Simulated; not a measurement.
# Pd2Eu2Tl4, PBE: a self-consistent calculation at fixed positions

Program: an electronic-structure code (development build), plane waves with its own PAW datasets. The cell is strained, with displaced atoms. It was generated, and needn't be a real material.

## Input

Lengths are in Å, energies in eV and positions fractional. Keys for the starting density, mixing and convergence are left out.

```yaml
crystal:
  lattice:
    - [4.350743, -0.00403, -0.004528]
    - [2.180233, -5.316119, -0.049596]
    - [0.00823, -0.071316, -7.803493]
  atoms:
    - { symbol: Pd, position: [0.283026, 0.432353, 0.765811] }
    - { symbol: Pd, position: [0.695758, 0.57313, 0.261176] }
    - { symbol: Eu, position: [0.567254, 0.867236, 0.758105] }
    - { symbol: Eu, position: [0.435615, 0.140821, 0.258748] }
    - { symbol: Tl, position: [0.163492, 0.717613, 0.452675] }
    - { symbol: Tl, position: [0.840056, 0.31232, 0.959226] }
    - { symbol: Tl, position: [0.853423, 0.291316, 0.552984] }
    - { symbol: Tl, position: [0.13954, 0.711225, 0.037814] }
kpoints:
  mp_grid: { grid: [5, 4, 3], shift: [0.0, 0.5, 0.5] }
magnetization:
  spin_polarized: false
scf:
  occupations: { method: fermi_dirac }
  lower_state_search: "off"
hamiltonian:
  pseudopotentials: { kind: paw }
  xc: pbe
basis:
  ecutwfc: 420
```

## Result

- Free energy: -77244.5182 eV per cell, -9655.5648 eV per atom (its zero depends on the PAW datasets)
- Energy extrapolated to zero smearing: -77243.6084 eV per cell
- Valence electrons: 122
- k-points at the start of the run: 30
- Spin: not polarised

Electrons near each atom are the smooth valence density's integral over a sphere (radii in Å: Pd 1.40, Eu 1.40, Tl 1.40). The spheres may overlap, only waves up to 11 Å⁻¹ are summed, and the values aren't ionic charges.

| Atom | Electrons |
|---|---|
| Pd 1 | 17.47 |
| Pd 2 | 17.45 |
| Eu 3 | 14.77 |
| Eu 4 | 14.76 |
| Tl 5 | 11.46 |
| Tl 6 | 11.49 |
| Tl 7 | 11.46 |
| Tl 8 | 11.49 |

Long-wave Fourier components of the smooth valence density, as its integral over the cell times exp(-iG·r), in electrons:

| h k l | d, Å | Re | Im |
|---|---|---|---|
| 0 0 1 | 7.803 | 0.87 | 0.57 |
| 0 1 0 | 5.313 | -21.5 | 0.65 |
| 0 1 1 | 4.429 | 1.52 | -0.10 |
| 0 1 -1 | 4.355 | -5.48 | 0.51 |
| 1 1 0 | 4.029 | -3.70 | -0.57 |
| 1 0 0 | 4.024 | -8.86 | -0.16 |
| 0 0 2 | 3.901 | -21.1 | 6.94 |
| 1 1 1 | 3.593 | -10.8 | 0.74 |
| 1 0 -1 | 3.583 | -8.29 | -2.61 |
| 1 0 1 | 3.569 | 9.67 | 1.46 |
| 1 1 -1 | 3.567 | 8.03 | 4.09 |
| 0 1 2 | 3.172 | 0.44 | -1.89 |
| 0 1 -2 | 3.118 | 3.46 | 3.22 |
| 1 1 2 | 2.815 | 32.2 | -2.73 |

This state isn't known to be the ground state.
